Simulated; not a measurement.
# CuTm, HSE06: a self-consistent calculation at fixed positions

Program: an electronic-structure code (development build), plane waves with its own PAW datasets. The cell is a known structure type with other elements put in, at an estimated volume. It was generated, and needn't be a real material.

## Input

Lengths are in Å, energies in eV and positions fractional. Keys for the starting density, mixing and convergence are left out.

```yaml
crystal:
  lattice:
    - [3.407963, 0.0, 0.0]
    - [0.0, 3.407963, 0.0]
    - [0.0, 0.0, 3.448382]
  atoms:
    - { symbol: Cu, position: [0.0, 0.0, 0.0] }
    - { symbol: Tm, position: [0.5, 0.5, 0.5] }
kpoints:
  mp_grid: { grid: [3, 3, 3], shift: [0, 0, 0] }
magnetization:
  spin_polarized: false
scf:
  occupations: { method: fermi_dirac, width: 0.0513 }
hamiltonian:
  pseudopotentials: { kind: paw }
  xc: hse06
basis:
  ecutwfc: 420
```

## Result

The hybrid ran on the mesh above. Its free energy and density were then corrected to a 5×5×5 mesh, by adding the change that a PBE run showed between the two meshes.

- Free energy: -19533.1351 eV per cell, -9766.5676 eV per atom (its zero depends on the PAW datasets)
- Valence electrons: 42
- Spin: not polarised

Electrons near each atom are the smooth valence density's integral over a sphere (radii in Å: Cu 1.40, Tm 1.40). The spheres may overlap, only waves up to 11 Å⁻¹ are summed, and the values aren't ionic charges.

| Atom | Electrons |
|---|---|
| Cu 1 | 18.47 |
| Tm 2 | 20.72 |

Long-wave Fourier components of the smooth valence density, as its integral over the cell times exp(-iG·r), in electrons:

| h k l | d, Å | Re | Im |
|---|---|---|---|
| 0 0 1 | 3.448 | -1.38 | 0.00 |
| 0 1 0 | 3.408 | -1.34 | 0.00 |
| 1 0 0 | 3.408 | -1.24 | 0.00 |
| 0 1 1 | 2.424 | 26.6 | 0.00 |
| 0 1 -1 | 2.424 | 26.6 | 0.00 |
| 1 0 1 | 2.424 | 26.7 | 0.00 |
| 1 0 -1 | 2.424 | 26.7 | 0.00 |
| 1 1 0 | 2.410 | 26.6 | 0.00 |
| 1 -1 0 | 2.410 | 26.6 | 0.00 |
| 1 1 1 | 1.975 | -0.24 | 0.00 |
| 1 1 -1 | 1.975 | -0.24 | 0.00 |
| 1 -1 1 | 1.975 | -0.24 | 0.00 |
| 1 -1 -1 | 1.975 | -0.24 | 0.00 |
| 0 0 2 | 1.724 | 19.8 | 0.00 |

A later search on this cell and these settings reached a state 217 meV per atom lower, so the state above isn't the ground state.
